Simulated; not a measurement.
# Rh6CaAs4, RPBE: a self-consistent calculation at fixed positions

Program: an electronic-structure code (development build), plane waves with its own PAW datasets. The cell is a slab in vacuum. It was generated, and needn't be a real material.

## Input

Lengths are in Å, energies in eV and positions fractional. Keys for the starting density, mixing and convergence are left out.

```yaml
crystal:
  lattice:
    - [7.295608, 0.0, 0.0]
    - [-3.796961, 5.526755, 0.0]
    - [0.0, 0.0, 19.28307643]
  atoms:
    - { symbol: Rh, position: [0.536987, 0.449813, 0.54084352] }
    - { symbol: Rh, position: [0.901628, 0.419231, 0.54083736] }
    - { symbol: Rh, position: [0.51486, 0.044498, 0.54544502] }
    - { symbol: Ca, position: [0.987286, 0.991084, 0.55919897] }
    - { symbol: As, position: [0.810775, 0.174441, 0.44205462] }
    - { symbol: As, position: [0.389314, 0.19094, 0.45408813] }
    - { symbol: As, position: [0.830808, 0.61311, 0.45117903] }
    - { symbol: As, position: [0.266841, 0.62194, 0.54465418] }
    - { symbol: Rh, position: [0.211513, 0.78637, 0.45122962] }
    - { symbol: Rh, position: [0.593325, 0.808128, 0.44080103] }
    - { symbol: Rh, position: [0.201098, 0.396083, 0.45255908] }
kpoints:
  mp_grid: { grid: [3, 3, 1], shift: [0.0, 0.0, 0.0] }
magnetization:
  spin_polarized: false
scf:
  occupations: { method: fermi_dirac }
  lower_state_search: "off"
hamiltonian:
  pseudopotentials: { kind: paw }
  xc: rpbe
efield:
  axis: 3
  dipole_correction: true
basis:
  ecutwfc: 420
```

## Result

- Free energy: -59728.5838 eV per cell, -5429.8713 eV per atom (its zero depends on the PAW datasets)
- Energy extrapolated to zero smearing: -59728.4421 eV per cell
- Valence electrons: 172
- k-points at the start of the run: 5
- Spin: not polarised

Electrons near each atom are the smooth valence density's integral over a sphere (radii in Å: Rh 1.40, Ca 1.40, As 1.40). The spheres may overlap, only waves up to 11 Å⁻¹ are summed, and the values aren't ionic charges.

| Atom | Electrons |
|---|---|
| Rh 1 | 16.46 |
| Rh 2 | 16.72 |
| Rh 3 | 16.48 |
| Ca 4 | 8.38 |
| As 5 | 14.89 |
| As 6 | 14.70 |
| As 7 | 14.35 |
| As 8 | 15.01 |
| Rh 9 | 16.78 |
| Rh 10 | 16.61 |
| Rh 11 | 16.70 |

Long-wave Fourier components of the smooth valence density, as its integral over the cell times exp(-iG·r), in electrons:

| h k l | d, Å | Re | Im |
|---|---|---|---|
| 0 0 1 | 19.283 | -162 | -9.20 |
| 0 0 2 | 9.642 | 134 | 16.4 |
| 0 0 3 | 6.428 | -93.4 | -20.3 |
| 1 -1 0 | 6.164 | -23.9 | 4.79 |
| 1 0 0 | 6.013 | -13.8 | -4.09 |
| 1 -1 1 | 5.872 | 26.4 | -5.62 |
| 1 -1 -1 | 5.872 | 19.1 | -2.22 |
| 1 0 1 | 5.741 | 13.1 | 3.24 |
| 1 0 -1 | 5.741 | 13.3 | 5.36 |
| 0 1 0 | 5.527 | -16.5 | -2.49 |
| 0 1 1 | 5.313 | 19.3 | -0.01 |
| 0 1 -1 | 5.313 | 13.2 | 5.25 |
| 1 -1 2 | 5.194 | -25.7 | 4.96 |
| 1 -1 -2 | 5.194 | -13.0 | -1.84 |

This state isn't known to be the ground state.
